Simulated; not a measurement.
# Fe3CsO10Sr2, a composed functional: a self-consistent calculation at fixed positions

Program: an electronic-structure code (development build), plane waves with its own PAW datasets. The cell is a known structure type with other elements put in, at an estimated volume. It was generated, and needn't be a real material.

## Input

Lengths are in Å, energies in eV and positions fractional. Keys for the starting density, mixing and convergence are left out.

```yaml
crystal:
  lattice:
    - [3.85887989, 0.0, 0.0]
    - [0.0, 3.85887989, 0.0]
    - [0.0, 0.0, 15.22143016]
  atoms:
    - { symbol: Fe, position: [0.0, 0.0, 0.2839] }
    - { symbol: Fe, position: [0.0, 0.0, 0.7161] }
    - { symbol: Cs, position: [0.5, 0.5, 0.5] }
    - { symbol: Fe, position: [0.0, 0.0, 0.0] }
    - { symbol: O, position: [0.0, 0.0, 0.128] }
    - { symbol: O, position: [0.0, 0.0, 0.872] }
    - { symbol: O, position: [0.0, 0.5, 0.0] }
    - { symbol: O, position: [0.5, 0.0, 0.0] }
    - { symbol: Sr, position: [0.5, 0.5, 0.1445] }
    - { symbol: Sr, position: [0.5, 0.5, 0.8555] }
    - { symbol: O, position: [0.0, 0.0, 0.39] }
    - { symbol: O, position: [0.0, 0.0, 0.61] }
    - { symbol: O, position: [0.0, 0.5, 0.258] }
    - { symbol: O, position: [0.5, 0.0, 0.258] }
    - { symbol: O, position: [0.0, 0.5, 0.742] }
    - { symbol: O, position: [0.5, 0.0, 0.742] }
kpoints:
  mp_grid: { grid: [5, 5, 2], shift: [0.0, 0.0, 0.5] }
magnetization:
  spin_polarized: false
scf:
  occupations: { method: fermi_dirac }
  lower_state_search: "off"
hamiltonian:
  pseudopotentials: { kind: paw }
  xc: { exchange: rpbe, correlation: pbe }
basis:
  ecutwfc: 420
```

## Result

- Free energy: -31927.5948 eV per cell, -1995.4747 eV per atom (its zero depends on the PAW datasets)
- Energy extrapolated to zero smearing: -31927.1603 eV per cell
- Valence electrons: 137
- k-points at the start of the run: 6
- Spin: not polarised

Electrons near each atom are the smooth valence density's integral over a sphere (radii in Å: Fe 1.40, Cs 1.40, O 0.95, Sr 1.40). The spheres may overlap, only waves up to 11 Å⁻¹ are summed, and the values aren't ionic charges.

| Atom | Electrons |
|---|---|
| Fe 1 | 16.92 |
| Fe 2 | 16.92 |
| Cs 3 | 6.72 |
| Fe 4 | 16.54 |
| O 5 | 5.57 |
| O 6 | 5.57 |
| O 7 | 5.59 |
| O 8 | 5.59 |
| Sr 9 | 8.04 |
| Sr 10 | 8.04 |
| O 11 | 5.64 |
| O 12 | 5.64 |
| O 13 | 5.57 |
| O 14 | 5.57 |
| O 15 | 5.57 |
| O 16 | 5.57 |

Long-wave Fourier components of the smooth valence density, as its integral over the cell times exp(-iG·r), in electrons:

| h k l | d, Å | Re | Im |
|---|---|---|---|
| 0 0 1 | 15.221 | 22.2 | 0.00 |
| 0 0 2 | 7.611 | -18.9 | 0.00 |
| 0 0 3 | 5.074 | 22.5 | 0.00 |
| 0 1 0 | 3.859 | 41.5 | 0.00 |
| 1 0 0 | 3.859 | 41.5 | 0.00 |
| 0 0 4 | 3.805 | 33.2 | 0.00 |
| 0 1 1 | 3.740 | 3.59 | 0.00 |
| 0 1 -1 | 3.740 | 3.59 | 0.00 |
| 1 0 1 | 3.740 | 3.59 | 0.00 |
| 1 0 -1 | 3.740 | 3.59 | 0.00 |
| 0 1 2 | 3.442 | -9.50 | 0.00 |
| 0 1 -2 | 3.442 | -9.50 | 0.00 |
| 1 0 2 | 3.442 | -9.50 | 0.00 |
| 1 0 -2 | 3.442 | -9.50 | 0.00 |

This state isn't known to be the ground state.
